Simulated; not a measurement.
# SnK2Cl6, r2SCAN: a self-consistent calculation at fixed positions

Program: an electronic-structure code (development build), plane waves with its own PAW datasets. The cell matches entry 1010077 of the Crystallography Open Database, at 1.030 times its volume per atom.

## Input

Lengths are in Å, energies in eV and positions fractional. Keys for the starting density, mixing and convergence are left out.

```yaml
crystal:
  lattice:
    - [0.0, 5.029006, 5.029006]
    - [5.029006, 0.0, 5.029006]
    - [5.029006, 5.029006, 0.0]
  atoms:
    - { symbol: Sn, position: [0.0, 0.0, 0.0] }
    - { symbol: K, position: [0.25, 0.25, 0.25] }
    - { symbol: K, position: [0.75, 0.75, 0.75] }
    - { symbol: Cl, position: [0.755, 0.245, 0.245] }
    - { symbol: Cl, position: [0.245, 0.755, 0.245] }
    - { symbol: Cl, position: [0.245, 0.755, 0.755] }
    - { symbol: Cl, position: [0.755, 0.245, 0.755] }
    - { symbol: Cl, position: [0.245, 0.245, 0.755] }
    - { symbol: Cl, position: [0.755, 0.755, 0.245] }
kpoints:
  mp_grid: { grid: [3, 3, 3], shift: [0.0, 0.0, 0.0] }
magnetization:
  spin_polarized: false
scf:
  occupations: { method: gaussian, width: 0.0775 }
  lower_state_search: "off"
hamiltonian:
  pseudopotentials: { kind: paw }
  xc: r2scan
basis:
  ecutwfc: 500
```

## Result

- Free energy: -15640.1365 eV per cell, -1737.7929 eV per atom (its zero depends on the PAW datasets)
- Energy extrapolated to zero smearing: -15640.1365 eV per cell
- Valence electrons: 74
- k-points at the start of the run: 4
- Spin: not polarised

Electrons near each atom are the smooth valence density's integral over a sphere (radii in Å: Sn 1.40, K 1.40, Cl 1.28). The spheres may overlap, only waves up to 11 Å⁻¹ are summed, and the values aren't ionic charges.

| Atom | Electrons |
|---|---|
| Sn 1 | 12.19 |
| K 2 | 7.77 |
| K 3 | 7.77 |
| Cl 4 | 6.23 |
| Cl 5 | 6.23 |
| Cl 6 | 6.23 |
| Cl 7 | 6.23 |
| Cl 8 | 6.23 |
| Cl 9 | 6.23 |

Long-wave Fourier components of the smooth valence density, as its integral over the cell times exp(-iG·r), in electrons:

| h k l | d, Å | Re | Im |
|---|---|---|---|
| 0 0 1 | 5.807 | 12.7 | 0.00 |
| 0 1 0 | 5.807 | 12.7 | 0.00 |
| 1 0 0 | 5.807 | 12.7 | 0.00 |
| 1 1 1 | 5.807 | 12.7 | 0.00 |
| 0 1 1 | 5.029 | 8.13 | 0.00 |
| 1 0 1 | 5.029 | 8.13 | 0.00 |
| 1 1 0 | 5.029 | 8.13 | 0.00 |
| 0 1 -1 | 3.556 | 11.9 | 0.00 |
| 1 0 -1 | 3.556 | 11.9 | 0.00 |
| 1 1 2 | 3.556 | 11.9 | 0.00 |
| 1 2 1 | 3.556 | 11.9 | 0.00 |
| 1 -1 0 | 3.556 | 11.9 | 0.00 |
| 2 1 1 | 3.556 | 11.9 | 0.00 |
| 0 1 2 | 3.033 | 7.86 | 0.00 |

This state isn't known to be the ground state.
